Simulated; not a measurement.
# Cd2Se4O10, r2SCAN: a self-consistent calculation at fixed positions

Program: an electronic-structure code (development build), plane waves with its own PAW datasets. The cell is a known structure type with other elements put in, at an estimated volume, with no exact symmetry. It was generated, and needn't be a real material.

## Input

Lengths are in Å, energies in eV and positions fractional. Keys for the starting density, mixing and convergence are left out.

```yaml
crystal:
  lattice:
    - [3.78448856, 5.6605529, -0.18078714]
    - [4.30201345, -6.02742401, -0.37847655]
    - [3.34203711, -0.22665303, -5.70887925]
  atoms:
    - { symbol: Cd, position: [0.61171, 0.437732, 0.745688] }
    - { symbol: Cd, position: [0.408262, 0.596028, 0.25268] }
    - { symbol: Se, position: [0.291172, 0.004782, 0.399065] }
    - { symbol: Se, position: [0.996374, 0.722741, 0.097546] }
    - { symbol: Se, position: [0.720243, 0.987863, 0.610885] }
    - { symbol: Se, position: [0.017221, 0.300746, 0.861295] }
    - { symbol: O, position: [0.476317, 0.926685, 0.257592] }
    - { symbol: O, position: [0.076559, 0.529856, 0.23128] }
    - { symbol: O, position: [0.525737, 0.104695, 0.711021] }
    - { symbol: O, position: [0.923745, 0.484076, 0.749539] }
    - { symbol: O, position: [0.433401, 0.295092, 0.182953] }
    - { symbol: O, position: [0.745113, 0.602384, 0.312989] }
    - { symbol: O, position: [0.599561, 0.720853, 0.839946] }
    - { symbol: O, position: [0.255394, 0.394319, 0.675735] }
    - { symbol: O, position: [0.063399, 0.897159, 0.260921] }
    - { symbol: O, position: [0.898654, 0.079607, 0.74864] }
kpoints:
  mp_grid: { grid: [3, 3, 4], shift: [0.0, 0.0, 0.5] }
magnetization:
  spin_polarized: false
scf:
  occupations: { method: fermi_dirac }
  lower_state_search: "off"
hamiltonian:
  pseudopotentials: { kind: paw }
  xc: r2scan
basis:
  ecutwfc: 500
```

## Result

- Free energy: -44119.2993 eV per cell, -2757.4562 eV per atom (its zero depends on the PAW datasets)
- Energy extrapolated to zero smearing: -44119.2993 eV per cell
- Valence electrons: 164
- k-points at the start of the run: 18
- Spin: not polarised

Electrons near each atom are the smooth valence density's integral over a sphere (radii in Å: Cd 1.40, Se 1.40, O 0.95). The spheres may overlap, only waves up to 11 Å⁻¹ are summed, and the values aren't ionic charges.

| Atom | Electrons |
|---|---|
| Cd 1 | 18.55 |
| Cd 2 | 18.52 |
| Se 3 | 15.63 |
| Se 4 | 16.60 |
| Se 5 | 15.91 |
| Se 6 | 17.17 |
| O 7 | 5.66 |
| O 8 | 5.71 |
| O 9 | 5.53 |
| O 10 | 5.78 |
| O 11 | 5.65 |
| O 12 | 5.94 |
| O 13 | 5.75 |
| O 14 | 6.14 |
| O 15 | 5.57 |
| O 16 | 5.69 |

Long-wave Fourier components of the smooth valence density, as its integral over the cell times exp(-iG·r), in electrons:

| h k l | d, Å | Re | Im |
|---|---|---|---|
| 0 1 0 | 5.959 | -13.3 | 4.67 |
| 1 -1 0 | 5.825 | 4.04 | -1.02 |
| 0 1 1 | 5.758 | 18.1 | 1.28 |
| 1 0 0 | 5.652 | -8.01 | 3.06 |
| 0 0 1 | 5.463 | -3.06 | 2.46 |
| 1 0 1 | 5.358 | -19.9 | 4.87 |
| 1 -1 -1 | 4.034 | 19.2 | -2.04 |
| 1 1 1 | 4.033 | 6.90 | -1.84 |
| 1 -1 1 | 3.937 | -16.9 | 0.65 |
| 0 2 1 | 3.468 | -61.3 | 4.99 |
| 1 -2 0 | 3.451 | -22.5 | -1.73 |
| 1 -2 -1 | 3.441 | 25.1 | 2.92 |
| 1 1 0 | 3.343 | 1.39 | -0.60 |
| 0 1 -1 | 3.276 | -55.9 | 5.23 |

This state isn't known to be the ground state.
